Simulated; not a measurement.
# Ni2B2TmY2Ge2Ti2, a composed functional: a self-consistent calculation at fixed positions

Program: an electronic-structure code (development build), plane waves with its own PAW datasets. The cell is a stack of two films. It was generated, and needn't be a real material.

## Input

Lengths are in Å, energies in eV and positions fractional. Keys for the starting density, mixing and convergence are left out.

```yaml
crystal:
  lattice:
    - [3.856819, 0.024252, 0.019897]
    - [-0.024252, -3.752452, 0.05334]
    - [0.067814, -0.181795, 12.976355]
  atoms:
    - { symbol: Ni, position: [0.274899, 0.845459, 0.182253] }
    - { symbol: Ni, position: [0.762903, 0.37678, 0.183678] }
    - { symbol: B, position: [0.24301, 0.371297, 0.113407] }
    - { symbol: B, position: [0.778612, 0.852803, 0.254701] }
    - { symbol: Tm, position: [0.755801, 0.852262, 0.03797] }
    - { symbol: "Y", position: [0.716376, 0.530262, 0.838802] }
    - { symbol: "Y", position: [0.240621, 0.043372, 0.636423] }
    - { symbol: Ge, position: [0.709574, 0.523018, 0.573741] }
    - { symbol: Ge, position: [0.2331, 0.02688, 0.901672] }
    - { symbol: Ti, position: [0.729573, 0.019244, 0.400049] }
    - { symbol: Ti, position: [0.233574, 0.531854, 0.408308] }
kpoints:
  mp_grid: { grid: [5, 5, 2], shift: [0.5, 0.0, 0.5] }
magnetization:
  spin_polarized: false
scf:
  occupations: { method: methfessel_paxton, width: 0.106 }
  lower_state_search: standard
hamiltonian:
  pseudopotentials: { kind: paw }
  xc: { exchange: r2scan, correlation: pbesol }
basis:
  ecutwfc: 500
```

## Result

- Free energy: -46313.5183 eV per cell, -4210.3198 eV per atom (its zero depends on the PAW datasets)
- Energy extrapolated to zero smearing: -46313.5175 eV per cell
- Valence electrons: 139
- k-points at the start of the run: 25
- Spin: not polarised

Electrons near each atom are the smooth valence density's integral over a sphere (radii in Å: Ni 1.38, B 1.15, Tm 1.40, Y 1.40, Ge 1.40, Ti 1.40). The spheres may overlap, only waves up to 11 Å⁻¹ are summed, and the values aren't ionic charges.

| Atom | Electrons |
|---|---|
| Ni 1 | 18.11 |
| Ni 2 | 18.15 |
| B 3 | 2.75 |
| B 4 | 2.96 |
| Tm 5 | 21.21 |
| Y 6 | 8.96 |
| Y 7 | 8.93 |
| Ge 8 | 13.28 |
| Ge 9 | 13.37 |
| Ti 10 | 11.09 |
| Ti 11 | 10.76 |

Long-wave Fourier components of the smooth valence density, as its integral over the cell times exp(-iG·r), in electrons:

| h k l | d, Å | Re | Im |
|---|---|---|---|
| 0 0 1 | 12.972 | 16.8 | -24.7 |
| 0 0 2 | 6.486 | 8.17 | -16.3 |
| 0 0 3 | 4.324 | -18.9 | 7.02 |
| 1 0 0 | 3.856 | -2.88 | 17.5 |
| 0 1 0 | 3.751 | 8.39 | 16.1 |
| 1 0 1 | 3.707 | 9.29 | 4.33 |
| 1 0 -1 | 3.686 | -3.71 | 5.93 |
| 0 1 1 | 3.631 | 26.0 | 11.3 |
| 0 1 -1 | 3.576 | 12.8 | 12.1 |
| 1 0 2 | 3.330 | 12.7 | 14.8 |
| 1 0 -2 | 3.299 | -12.1 | 10.8 |
| 0 1 2 | 3.288 | 13.7 | 15.5 |
| 0 0 4 | 3.243 | -25.3 | 17.8 |
| 0 1 -2 | 3.208 | 1.41 | 3.81 |

This state isn't known to be the ground state.
